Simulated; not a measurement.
# NiFeZnPt, PBE: a self-consistent calculation at fixed positions

Program: an electronic-structure code (development build), plane waves with its own PAW datasets. The cell is a known structure type with other elements put in, at an estimated volume, with no exact symmetry. It was generated, and needn't be a real material.

## Input

Lengths are in Å, energies in eV and positions fractional. Keys for the starting density, mixing and convergence are left out.

```yaml
crystal:
  lattice:
    - [0.11316175, 2.92874473, 3.14230275]
    - [3.01237229, 0.02901187, 3.14856741]
    - [2.98898095, 3.01057269, 0.13592461]
  atoms:
    - { symbol: Ni, position: [0.012732471, 0.993005162, 0.007368337], spin: 1.46, spin_axis: [0.0, 0.0, 1.0] }
    - { symbol: Fe, position: [0.277305394, 0.213694806, 0.246862442], spin: 2.92, spin_axis: [0.86603, 0.0, -0.5] }
    - { symbol: Zn, position: [0.483727324, 0.501874954, 0.520051002] }
    - { symbol: Pt, position: [0.752012246, 0.762601957, 0.721026527] }
kpoints:
  mp_grid: { grid: [5, 5, 5], shift: [0.5, 0.5, 0.0] }
magnetization:
  noncollinear: true
  spin_orbit: false
scf:
  occupations: { method: cold, width: 0.1519 }
hamiltonian:
  pseudopotentials: { kind: paw }
  xc: pbe
basis:
  ecutwfc: 420
```

## Result

The moments were held by a constraint that the input above leaves out: spin_locking {"lock_directions": true}.

- Free energy: -26162.4566 eV per cell, -6540.6142 eV per atom (its zero depends on the PAW datasets)
- Energy extrapolated to zero smearing: -26162.4633 eV per cell
- Valence electrons: 64
- k-points at the start of the run: 63
- Spin: spinor wavefunctions
- Total spin moment of the cell: about (2.5, 0.0, -1.4) μB

Electrons near each atom are the smooth valence density's integral over a sphere (radii in Å: Ni 1.38, Fe 1.40, Zn 1.40, Pt 1.40). The spheres may overlap, only waves up to 11 Å⁻¹ are summed, and the values aren't ionic charges. The spin moments are the program's own, under a smooth weight round each atom that overlaps its neighbours', so an atom can show some of a neighbour's spin and they needn't add up to the total.

| Atom | Electrons | Spin moment (x, y, z), μB |
|---|---|---|
| Ni 1 | 17.82 | 0.01, 0.00, 0.00 |
| Fe 2 | 15.52 | 2.35, 0.00, -1.36 |
| Zn 3 | 11.69 | 0.00, 0.00, 0.00 |
| Pt 4 | 17.15 | 0.06, 0.00, -0.04 |

Long-wave Fourier components of the smooth valence density, as its integral over the cell times exp(-iG·r), in electrons:

| h k l | d, Å | Re | Im |
|---|---|---|---|
| 1 1 1 | 3.561 | 5.59 | -0.92 |
| 0 1 0 | 3.449 | 9.16 | 0.98 |
| 0 0 1 | 3.425 | 3.50 | 0.20 |
| 1 0 0 | 3.375 | 3.46 | -2.00 |
| 1 1 0 | 3.075 | -0.28 | 0.65 |
| 1 0 1 | 2.954 | 0.09 | -2.00 |
| 0 1 1 | 2.941 | 0.27 | -5.06 |
| 1 2 1 | 2.175 | 33.8 | 2.04 |
| 2 1 1 | 2.143 | 33.6 | -1.64 |
| 1 1 2 | 2.120 | 33.0 | 0.25 |
| 0 1 -1 | 2.118 | 32.9 | 1.77 |
| 1 0 -1 | 2.078 | 32.3 | -1.84 |
| 1 -1 0 | 2.050 | 31.5 | -3.48 |
| 2 2 1 | 1.877 | 4.87 | -3.69 |
